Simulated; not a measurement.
# Tb3Mn3SiGa2, PBE: a self-consistent calculation at fixed positions

Program: an electronic-structure code (development build), plane waves with its own PAW datasets. The cell is strained, with displaced atoms. It was generated, and needn't be a real material.

## Input

Lengths are in Å, energies in eV and positions fractional. Keys for the starting density, mixing and convergence are left out.

```yaml
crystal:
  lattice:
    - [6.92717, 0.04181, 0.01885]
    - [-3.427376, 6.08909, -0.117286]
    - [0.011525, -0.076154, 4.131869]
  atoms:
    - { symbol: Tb, position: [0.57271, 0.012417, 0.487221] }
    - { symbol: Tb, position: [0.431883, 0.438858, 0.504932] }
    - { symbol: Tb, position: [0.999741, 0.567894, 0.502553] }
    - { symbol: Mn, position: [0.244444, 0.998365, 0.994085] }
    - { symbol: Mn, position: [0.750544, 0.746034, 0.012649] }
    - { symbol: Mn, position: [0.998813, 0.241416, 0.991611] }
    - { symbol: Si, position: [0.004308, 0.998355, 0.508575] }
    - { symbol: Ga, position: [0.333201, 0.667012, 0.003255] }
    - { symbol: Ga, position: [0.661144, 0.330272, 0.985246] }
kpoints:
  mp_grid: { grid: [3, 3, 4], shift: [0.0, 0.5, 0.5] }
magnetization:
  spin_polarized: false
scf:
  occupations: { method: fermi_dirac }
  lower_state_search: "off"
hamiltonian:
  pseudopotentials: { kind: paw }
  xc: pbe
basis:
  ecutwfc: 420
```

## Result

- Free energy: -49714.2663 eV per cell, -5523.8074 eV per atom (its zero depends on the PAW datasets)
- Energy extrapolated to zero smearing: -49713.0185 eV per cell
- Valence electrons: 132
- k-points at the start of the run: 18
- Spin: not polarised

Electrons near each atom are the smooth valence density's integral over a sphere (radii in Å: Tb 1.40, Mn 1.40, Si 1.40, Ga 1.40). The spheres may overlap, only waves up to 11 Å⁻¹ are summed, and the values aren't ionic charges.

| Atom | Electrons |
|---|---|
| Tb 1 | 16.93 |
| Tb 2 | 16.94 |
| Tb 3 | 16.93 |
| Mn 4 | 14.30 |
| Mn 5 | 14.28 |
| Mn 6 | 14.27 |
| Si 7 | 3.23 |
| Ga 8 | 12.24 |
| Ga 9 | 12.27 |

Long-wave Fourier components of the smooth valence density, as its integral over the cell times exp(-iG·r), in electrons:

| h k l | d, Å | Re | Im |
|---|---|---|---|
| 0 1 0 | 6.107 | -8.43 | -0.56 |
| 1 0 0 | 6.057 | -8.30 | 0.27 |
| 1 -1 0 | 5.994 | -7.91 | -0.65 |
| 0 0 1 | 4.130 | 13.0 | 0.55 |
| 1 1 0 | 3.529 | -2.94 | -1.05 |
| 1 -2 0 | 3.491 | -6.59 | -3.66 |
| 0 1 -1 | 3.480 | 8.82 | 1.91 |
| 2 -1 0 | 3.463 | -3.92 | 1.55 |
| 1 -1 1 | 3.438 | 12.8 | -0.25 |
| 1 0 -1 | 3.433 | 9.38 | -1.54 |
| 1 0 1 | 3.392 | 11.3 | 0.63 |
| 1 -1 -1 | 3.365 | 10.2 | -0.33 |
| 0 1 1 | 3.365 | 13.6 | -0.82 |
| 0 2 0 | 3.053 | 9.03 | -4.13 |

This state isn't known to be the ground state.
